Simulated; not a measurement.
# Zn2Li2, r2SCAN: a self-consistent calculation at fixed positions

Program: an electronic-structure code (development build), plane waves with its own PAW datasets. The cell matches entry 1522318 of the Crystallography Open Database, at 1.014 times its volume per atom.

## Input

Lengths are in Å, energies in eV and positions fractional. Keys for the starting density, mixing and convergence are left out.

```yaml
crystal:
  lattice:
    - [0.0, 3.130977, 3.130977]
    - [3.130977, 0.0, 3.130977]
    - [3.130977, 3.130977, 0.0]
  atoms:
    - { symbol: Zn, position: [0.5, 0.5, 0.5] }
    - { symbol: Zn, position: [0.75, 0.75, 0.75] }
    - { symbol: Li, position: [0.0, 0.0, 0.0] }
    - { symbol: Li, position: [0.25, 0.25, 0.25] }
kpoints:
  mp_grid: { grid: [5, 5, 5], shift: [0.0, 0.0, 0.0] }
magnetization:
  spin_polarized: false
scf:
  occupations: { method: fermi_dirac }
  lower_state_search: "off"
hamiltonian:
  pseudopotentials: { kind: paw }
  xc: r2scan
basis:
  ecutwfc: 500
```

## Result

- Free energy: -7062.4058 eV per cell, -1765.6015 eV per atom (its zero depends on the PAW datasets)
- Energy extrapolated to zero smearing: -7062.3819 eV per cell
- Valence electrons: 30
- k-points at the start of the run: 10
- Spin: not polarised

Electrons near each atom are the smooth valence density's integral over a sphere (radii in Å: Zn 1.40, Li 1.40). The spheres may overlap, only waves up to 11 Å⁻¹ are summed, and the values aren't ionic charges.

| Atom | Electrons |
|---|---|
| Zn 1 | 11.25 |
| Zn 2 | 11.25 |
| Li 3 | 2.80 |
| Li 4 | 2.80 |

Long-wave Fourier components of the smooth valence density, as its integral over the cell times exp(-iG·r), in electrons:

| h k l | d, Å | Re | Im |
|---|---|---|---|
| 0 1 0 | 3.615 | -7.23 | 7.23 |
| 1 0 0 | 3.615 | -7.23 | 7.23 |
| 1 1 1 | 3.615 | -7.23 | -7.23 |
| 0 0 1 | 3.615 | -7.23 | 7.23 |
| 1 2 1 | 2.214 | 16.9 | 0.00 |
| 2 1 1 | 2.214 | 16.9 | 0.00 |
| 0 1 -1 | 2.214 | 16.9 | 0.00 |
| 1 0 -1 | 2.214 | 16.9 | 0.00 |
| 1 1 2 | 2.214 | 16.9 | 0.00 |
| 1 -1 0 | 2.214 | 16.9 | 0.00 |
| 0 2 1 | 1.888 | -4.61 | -4.61 |
| 1 2 2 | 1.888 | -4.61 | 4.61 |
| 2 0 1 | 1.888 | -4.61 | -4.61 |
| 2 1 2 | 1.888 | -4.61 | 4.61 |

This state isn't known to be the ground state.
